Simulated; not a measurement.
# NiO3La, r2SCAN +U: a self-consistent calculation at fixed positions

Program: an electronic-structure code (development build), plane waves with its own PAW datasets. The cell is a known structure type with other elements put in, at an estimated volume. It was generated, and needn't be a real material.

## Input

Lengths are in Å, energies in eV and positions fractional. Keys for the starting density, mixing and convergence are left out.

```yaml
crystal:
  lattice:
    - [3.84703002, 0.0, 0.0]
    - [0.0, 3.84703002, 0.0]
    - [0.0, 0.0, 3.84703002]
  atoms:
    - { symbol: Ni, position: [0.0, 0.0, 0.0], spin: 3.0 }
    - { symbol: O, position: [0.5, 0.0, 0.0] }
    - { symbol: O, position: [0.0, 0.5, 0.0] }
    - { symbol: O, position: [0.0, 0.0, 0.5] }
    - { symbol: La, position: [0.5, 0.5, 0.5] }
kpoints:
  mp_grid: { grid: [5, 5, 5], shift: [0.0, 0.0, 0.0] }
magnetization:
  spin_polarized: true
scf:
  occupations: { method: fermi_dirac, width: 0.0814 }
hamiltonian:
  pseudopotentials: { kind: paw }
  xc: r2scan
  hubbard:
    projectors: all-electron-ortho-atomic
    sites: [{ species: Ni, l: d, u_eff: 3.24 }]
basis:
  ecutwfc: 500
```

## Result

- Free energy: -13819.0831 eV per cell, -2763.8166 eV per atom (its zero depends on the PAW datasets)
- Energy extrapolated to zero smearing: -13819.0701 eV per cell
- Valence electrons: 47
- k-points at the start of the run: 10
- Spin: collinear
- Total spin moment of the cell: about 1.0 μB

Electrons near each atom are the smooth valence density's integral over a sphere (radii in Å: Ni 1.38, O 0.95, La 1.40). The spheres may overlap, only waves up to 11 Å⁻¹ are summed, and the values aren't ionic charges. The spin moments are the program's own, from other spheres that don't overlap.

| Atom | Electrons | Spin moment, μB |
|---|---|---|
| Ni 1 | 18.62 | 1.25 |
| O 2 | 5.73 | -0.10 |
| O 3 | 5.73 | -0.10 |
| O 4 | 5.73 | -0.10 |
| La 5 | 8.01 | 0.01 |

Eigenvalues of the Hubbard occupation matrices (spin up; spin down):

- Ni 1 3d: 0.86 0.86 1.00 1.00 1.00; 0.22 0.22 1.00 1.00 1.00

Long-wave Fourier components of the smooth valence density, as its integral over the cell times exp(-iG·r), in electrons:

| h k l | d, Å | Re | Im |
|---|---|---|---|
| 0 0 1 | 3.847 | 14.2 | 0.00 |
| 0 1 0 | 3.847 | 14.2 | 0.00 |
| 1 0 0 | 3.847 | 14.2 | 0.00 |
| 0 1 1 | 2.720 | 11.8 | 0.00 |
| 0 1 -1 | 2.720 | 11.8 | 0.00 |
| 1 0 1 | 2.720 | 11.8 | 0.00 |
| 1 0 -1 | 2.720 | 11.8 | 0.00 |
| 1 1 0 | 2.720 | 11.8 | 0.00 |
| 1 -1 0 | 2.720 | 11.8 | 0.00 |
| 1 1 1 | 2.221 | -1.17 | 0.00 |
| 1 1 -1 | 2.221 | -1.17 | 0.00 |
| 1 -1 1 | 2.221 | -1.17 | 0.00 |
| 1 -1 -1 | 2.221 | -1.17 | 0.00 |
| 0 0 2 | 1.923 | 19.8 | 0.00 |

This state isn't known to be the ground state.
